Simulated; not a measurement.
# Pd2F4, a composed functional: a self-consistent calculation at fixed positions

Program: an electronic-structure code (development build), plane waves with its own PAW datasets. The cell matches entry 9009078 of the Crystallography Open Database, at 0.962 times its volume per atom.

## Input

Lengths are in Å, energies in eV and positions fractional. Keys for the starting density, mixing and convergence are left out.

```yaml
crystal:
  lattice:
    - [4.86721561, 0.0, 0.0]
    - [0.0, 4.86721561, 0.0]
    - [0.0, 0.0, 3.32344655]
  atoms:
    - { symbol: Pd, position: [0.0, 0.0, 0.0], spin: 1.0 }
    - { symbol: Pd, position: [0.5, 0.5, 0.5], spin: 1.0 }
    - { symbol: F, position: [0.302, 0.302, 0.0], spin: 0.0 }
    - { symbol: F, position: [0.198, 0.802, 0.5], spin: 0.0 }
    - { symbol: F, position: [0.698, 0.698, 0.0], spin: 0.0 }
    - { symbol: F, position: [0.802, 0.198, 0.5], spin: 0.0 }
kpoints:
  mp_grid: { grid: [4, 4, 5], shift: [0, 0, 0] }
magnetization:
  spin_polarized: true
scf:
  occupations: { method: gaussian, width: 0.1004 }
hamiltonian:
  pseudopotentials: { kind: paw }
  xc:
    exchange: pbe
    correlation: pbe
    exx: { coeff: 0.119, omega: 0.225 }
basis:
  ecutwfc: 420
```

## Result

- Free energy: -17176.7651 eV per cell, -2862.7942 eV per atom (its zero depends on the PAW datasets)
- Energy extrapolated to zero smearing: -17176.7651 eV per cell
- Valence electrons: 64
- k-points at the start of the run: 18
- Spin: collinear
- Total spin moment of the cell: about 0.0 μB

Electrons near each atom are the smooth valence density's integral over a sphere (radii in Å: Pd 1.40, F 0.96). The spheres may overlap, only waves up to 11 Å⁻¹ are summed, and the values aren't ionic charges. The spin moments are the program's own, from other spheres that don't overlap.

| Atom | Electrons | Spin moment, μB |
|---|---|---|
| Pd 1 | 17.10 | -1.27 |
| Pd 2 | 17.10 | 1.27 |
| F 3 | 6.73 | 0.07 |
| F 4 | 6.73 | -0.07 |
| F 5 | 6.73 | 0.07 |
| F 6 | 6.73 | -0.07 |

Long-wave Fourier components of the smooth valence density, as its integral over the cell times exp(-iG·r), in electrons:

| h k l | d, Å | Re | Im |
|---|---|---|---|
| 1 1 0 | 3.442 | 27.6 | 0.00 |
| 1 -1 0 | 3.442 | 27.6 | 0.00 |
| 0 1 1 | 2.745 | 14.8 | 0.00 |
| 0 1 -1 | 2.745 | 14.8 | 0.00 |
| 1 0 1 | 2.745 | 14.8 | 0.00 |
| 1 0 -1 | 2.745 | 14.8 | 0.00 |
| 0 2 0 | 2.434 | 4.01 | 0.00 |
| 2 0 0 | 2.434 | 4.01 | 0.00 |
| 1 1 1 | 2.391 | -16.9 | 0.00 |
| 1 1 -1 | 2.391 | -16.9 | 0.00 |
| 1 -1 1 | 2.391 | 16.9 | 0.00 |
| 1 -1 -1 | 2.391 | 16.9 | 0.00 |
| 1 2 0 | 2.177 | 10.0 | 0.00 |
| 1 -2 0 | 2.177 | -10.0 | 0.00 |

This state isn't known to be the ground state.
